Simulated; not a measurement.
# FCl, PBE: a self-consistent calculation at fixed positions

Program: an electronic-structure code (development build), plane waves with its own PAW datasets. The cell is a known structure type with other elements put in, then strained and with its atoms displaced. It was generated, and needn't be a real material.

## Input

Lengths are in Å, energies in eV and positions fractional. Keys for the starting density, mixing and convergence are left out.

```yaml
crystal:
  lattice:
    - [0.012477, 2.770385, 2.805904]
    - [2.733348, 0.093916, 2.724465]
    - [2.706442, 2.66204, 0.120822]
  atoms:
    - { symbol: F, position: [0.015913, 0.097801, 0.923277] }
    - { symbol: Cl, position: [0.488758, 0.47355, 0.576696] }
kpoints:
  mp_grid: { grid: [6, 6, 6], shift: [0.0, 0.0, 0.0] }
magnetization:
  spin_polarized: false
scf:
  occupations: { method: tetrahedron }
  lower_state_search: "off"
hamiltonian:
  pseudopotentials: { kind: paw }
  xc: pbe
basis:
  ecutwfc: 420
```

## Result

- Free energy: -1883.8385 eV per cell, -941.9193 eV per atom (its zero depends on the PAW datasets)
- Valence electrons: 14
- k-points at the start of the run: 112
- Spin: not polarised

Electrons near each atom are the smooth valence density's integral over a sphere (radii in Å: F 0.96, Cl 1.28). The spheres may overlap, only waves up to 11 Å⁻¹ are summed, and the values aren't ionic charges.

| Atom | Electrons |
|---|---|
| F 1 | 6.41 |
| Cl 2 | 5.74 |

Long-wave Fourier components of the smooth valence density, as its integral over the cell times exp(-iG·r), in electrons:

| h k l | d, Å | Re | Im |
|---|---|---|---|
| 1 1 1 | 3.199 | 1.83 | -0.39 |
| 1 0 0 | 3.180 | 1.87 | -0.81 |
| 0 1 0 | 3.053 | 1.07 | -3.69 |
| 0 0 1 | 3.013 | 1.83 | 4.01 |
| 0 1 1 | 2.713 | 7.57 | -1.51 |
| 1 1 0 | 2.699 | 6.61 | -2.63 |
| 1 0 1 | 2.664 | 7.18 | 0.74 |
| 2 1 1 | 1.971 | 5.12 | -1.52 |
| 1 2 1 | 1.928 | 3.65 | -2.88 |
| 1 -1 0 | 1.907 | 4.30 | 1.70 |
| 1 0 -1 | 1.899 | 3.96 | -1.43 |
| 1 1 2 | 1.895 | 4.30 | 0.19 |
| 0 1 -1 | 1.828 | 2.31 | -2.51 |
| 2 2 1 | 1.667 | 1.07 | -2.51 |

This state isn't known to be the ground state.
